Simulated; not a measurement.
# Br4Os, PBE +U: a self-consistent calculation at fixed positions

Program: an electronic-structure code (development build), plane waves with its own PAW datasets. The cell is a known structure type with other elements put in, then strained and with its atoms displaced. It was generated, and needn't be a real material.

## Input

Lengths are in Å, energies in eV and positions fractional. Keys for the starting density, mixing and convergence are left out.

```yaml
crystal:
  lattice:
    - [4.168612, 4.335208, 0.04886]
    - [4.102018, -4.27179, -0.011126]
    - [-0.016942, -0.025648, -3.717793]
  atoms:
    - { symbol: Br, position: [0.175968, 0.767759, 0.483222] }
    - { symbol: Br, position: [0.808502, 0.175269, 0.517727] }
    - { symbol: Os, position: [0.024348, 0.99009, 0.994268] }
    - { symbol: Br, position: [0.276332, 0.297878, 0.015572] }
    - { symbol: Br, position: [0.70263, 0.706868, 0.021783] }
kpoints:
  mp_grid: { grid: [3, 3, 5], shift: [0.5, 0.5, 0.0] }
magnetization:
  spin_polarized: true
scf:
  occupations: { method: fermi_dirac, width: 0.0419 }
hamiltonian:
  pseudopotentials: { kind: paw }
  xc: pbe
  hubbard:
    projectors: all-electron-ortho-atomic
    sites: [{ species: Os, l: d, u_eff: 3.43 }]
basis:
  ecutwfc: 420
```

## Result

- Free energy: -22514.6581 eV per cell, -4502.9316 eV per atom (its zero depends on the PAW datasets)
- Energy extrapolated to zero smearing: -22514.6581 eV per cell
- Valence electrons: 44
- k-points at the start of the run: 23
- Spin: collinear
- Total spin moment of the cell: about 2.0 μB

Electrons near each atom are the smooth valence density's integral over a sphere (radii in Å: Br 1.40, Os 1.40). The spheres may overlap, only waves up to 11 Å⁻¹ are summed, and the values aren't ionic charges. The spin moments are the program's own, from other spheres that don't overlap.

| Atom | Electrons | Spin moment, μB |
|---|---|---|
| Br 1 | 6.19 | 0.04 |
| Br 2 | 6.14 | 0.01 |
| Os 3 | 14.84 | 1.10 |
| Br 4 | 6.18 | 0.16 |
| Br 5 | 6.08 | 0.11 |

Eigenvalues of the Hubbard occupation matrices (spin up; spin down):

- Os 3 5d: 0.51 0.56 0.98 0.99 0.99; 0.32 0.37 0.43 0.52 0.97

Long-wave Fourier components of the smooth valence density, as its integral over the cell times exp(-iG·r), in electrons:

| h k l | d, Å | Re | Im |
|---|---|---|---|
| 1 0 0 | 6.009 | 15.3 | -1.92 |
| 0 1 0 | 5.918 | 13.5 | 1.49 |
| 1 -1 0 | 4.303 | 13.8 | -0.91 |
| 1 1 0 | 4.135 | 12.0 | 0.38 |
| 0 0 1 | 3.717 | 10.7 | -0.48 |
| 1 0 -1 | 3.184 | 5.95 | -2.16 |
| 0 1 1 | 3.152 | 6.71 | 0.93 |
| 0 1 -1 | 3.143 | 5.25 | -0.36 |
| 1 0 1 | 3.139 | 5.01 | -1.18 |
| 2 0 0 | 3.004 | -0.17 | -3.74 |
| 0 2 0 | 2.959 | -0.10 | -0.31 |
| 1 -1 -1 | 2.832 | 17.2 | -1.67 |
| 1 -1 1 | 2.794 | 16.3 | -2.12 |
| 1 1 -1 | 2.777 | -0.62 | -2.88 |

This state isn't known to be the ground state.
